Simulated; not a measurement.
# CuNaO2, RPBE: a self-consistent calculation at fixed positions

Program: an electronic-structure code (development build), plane waves with its own PAW datasets. The cell is a known structure type with other elements put in, at an estimated volume. It was generated, and needn't be a real material.

## Input

Lengths are in Å, energies in eV and positions fractional. Keys for the starting density, mixing and convergence are left out.

```yaml
crystal:
  lattice:
    - [1.50846477, 2.61273649, 0.0]
    - [-1.50846477, 2.61273649, 0.0]
    - [0.0, -1.74182098, 5.49495174]
  atoms:
    - { symbol: Cu, position: [0.5, 0.5, 0.5] }
    - { symbol: Na, position: [0.0, 0.0, 0.0] }
    - { symbol: O, position: [0.235, 0.235, 0.705] }
    - { symbol: O, position: [0.765, 0.765, 0.295] }
kpoints:
  mp_grid: { grid: [7, 7, 4], shift: [0.5, 0.5, 0.5] }
magnetization:
  spin_polarized: false
scf:
  occupations: { method: fermi_dirac, width: 0.0553 }
  lower_state_search: "off"
hamiltonian:
  pseudopotentials: { kind: paw }
  xc: rpbe
basis:
  ecutwfc: 420
```

## Result

- Free energy: -9255.9930 eV per cell, -2313.9983 eV per atom (its zero depends on the PAW datasets)
- Energy extrapolated to zero smearing: -9255.9624 eV per cell
- Valence electrons: 40
- k-points at the start of the run: 56
- Spin: not polarised

Electrons near each atom are the smooth valence density's integral over a sphere (radii in Å: Cu 1.40, Na 1.40, O 0.95). The spheres may overlap, only waves up to 11 Å⁻¹ are summed, and the values aren't ionic charges.

| Atom | Electrons |
|---|---|
| Cu 1 | 18.77 |
| Na 2 | 8.49 |
| O 3 | 5.58 |
| O 4 | 5.58 |

Long-wave Fourier components of the smooth valence density, as its integral over the cell times exp(-iG·r), in electrons:

| h k l | d, Å | Re | Im |
|---|---|---|---|
| 0 0 1 | 5.495 | -12.4 | 0.00 |
| 0 0 2 | 2.748 | 13.1 | 0.00 |
| 1 1 -1 | 2.580 | -6.40 | 0.00 |
| 0 1 0 | 2.580 | -6.40 | 0.00 |
| 1 0 0 | 2.580 | -6.40 | 0.00 |
| 0 1 -1 | 2.491 | 11.7 | 0.00 |
| 1 1 0 | 2.491 | 11.7 | 0.00 |
| 1 0 -1 | 2.491 | 11.7 | 0.00 |
| 0 1 1 | 2.207 | 24.2 | 0.00 |
| 1 1 -2 | 2.207 | 24.2 | 0.00 |
| 1 0 1 | 2.207 | 24.2 | 0.00 |
| 0 1 -2 | 2.048 | -3.36 | 0.00 |
| 1 0 -2 | 2.048 | -3.36 | 0.00 |
| 1 1 1 | 2.048 | -3.36 | 0.00 |

This state isn't known to be the ground state.
